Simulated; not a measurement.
# Li4Hg4Rh, r2SCAN: a self-consistent calculation at fixed positions

Program: an electronic-structure code (development build), plane waves with its own PAW datasets. The cell is a known structure type with other elements put in, at an estimated volume. It was generated, and needn't be a real material.

## Input

Lengths are in Å, energies in eV and positions fractional. Keys for the starting density, mixing and convergence are left out.

```yaml
crystal:
  lattice:
    - [0.0, 0.0, 5.163901]
    - [3.978703, -3.978703, 2.581951]
    - [3.978703, 3.978703, -2.581951]
  atoms:
    - { symbol: Li, position: [0.211, 0.184, 0.606] }
    - { symbol: Li, position: [0.395, 0.394, 0.184] }
    - { symbol: Li, position: [0.789, 0.816, 0.394] }
    - { symbol: Li, position: [0.605, 0.606, 0.816] }
    - { symbol: Hg, position: [0.292, 0.774, 0.358] }
    - { symbol: Hg, position: [0.066, 0.642, 0.774] }
    - { symbol: Hg, position: [0.708, 0.226, 0.642] }
    - { symbol: Hg, position: [0.934, 0.358, 0.226] }
    - { symbol: Rh, position: [0.0, 0.0, 0.0] }
kpoints:
  mp_grid: { grid: [4, 3, 3], shift: [0.5, 0.5, 0.5] }
magnetization:
  spin_polarized: false
scf:
  occupations: { method: cold, width: 0.0133 }
  lower_state_search: "off"
hamiltonian:
  pseudopotentials: { kind: paw }
  xc: r2scan
basis:
  ecutwfc: 500
```

## Result

- Free energy: -62545.3004 eV per cell, -6949.4778 eV per atom (its zero depends on the PAW datasets)
- Energy extrapolated to zero smearing: -62545.3004 eV per cell
- Valence electrons: 109
- k-points at the start of the run: 18
- Spin: not polarised

Electrons near each atom are the smooth valence density's integral over a sphere (radii in Å: Li 1.40, Hg 1.40, Rh 1.40). The spheres may overlap, only waves up to 11 Å⁻¹ are summed, and the values aren't ionic charges.

| Atom | Electrons |
|---|---|
| Li 1 | 2.97 |
| Li 2 | 2.97 |
| Li 3 | 2.97 |
| Li 4 | 2.97 |
| Hg 5 | 18.83 |
| Hg 6 | 18.84 |
| Hg 7 | 18.83 |
| Hg 8 | 18.84 |
| Rh 9 | 16.73 |

Long-wave Fourier components of the smooth valence density, as its integral over the cell times exp(-iG·r), in electrons:

| h k l | d, Å | Re | Im |
|---|---|---|---|
| 0 0 1 | 5.627 | -3.57 | 0.00 |
| 0 1 0 | 5.627 | -3.57 | 0.00 |
| 1 0 0 | 4.332 | 31.7 | 0.00 |
| 1 0 -1 | 4.332 | 31.7 | 0.00 |
| 1 1 0 | 4.332 | 31.7 | 0.00 |
| 1 1 -1 | 4.332 | 31.7 | 0.00 |
| 0 1 1 | 3.979 | 4.81 | 0.00 |
| 0 1 -1 | 3.979 | 4.81 | 0.00 |
| 1 1 -2 | 2.930 | 7.54 | 0.00 |
| 1 2 -1 | 2.930 | -28.4 | 0.00 |
| 1 0 1 | 2.930 | 7.55 | 0.00 |
| 1 0 -2 | 2.930 | -28.4 | 0.00 |
| 1 1 1 | 2.930 | -28.4 | 0.00 |
| 1 2 0 | 2.930 | 7.55 | 0.00 |

This state isn't known to be the ground state.
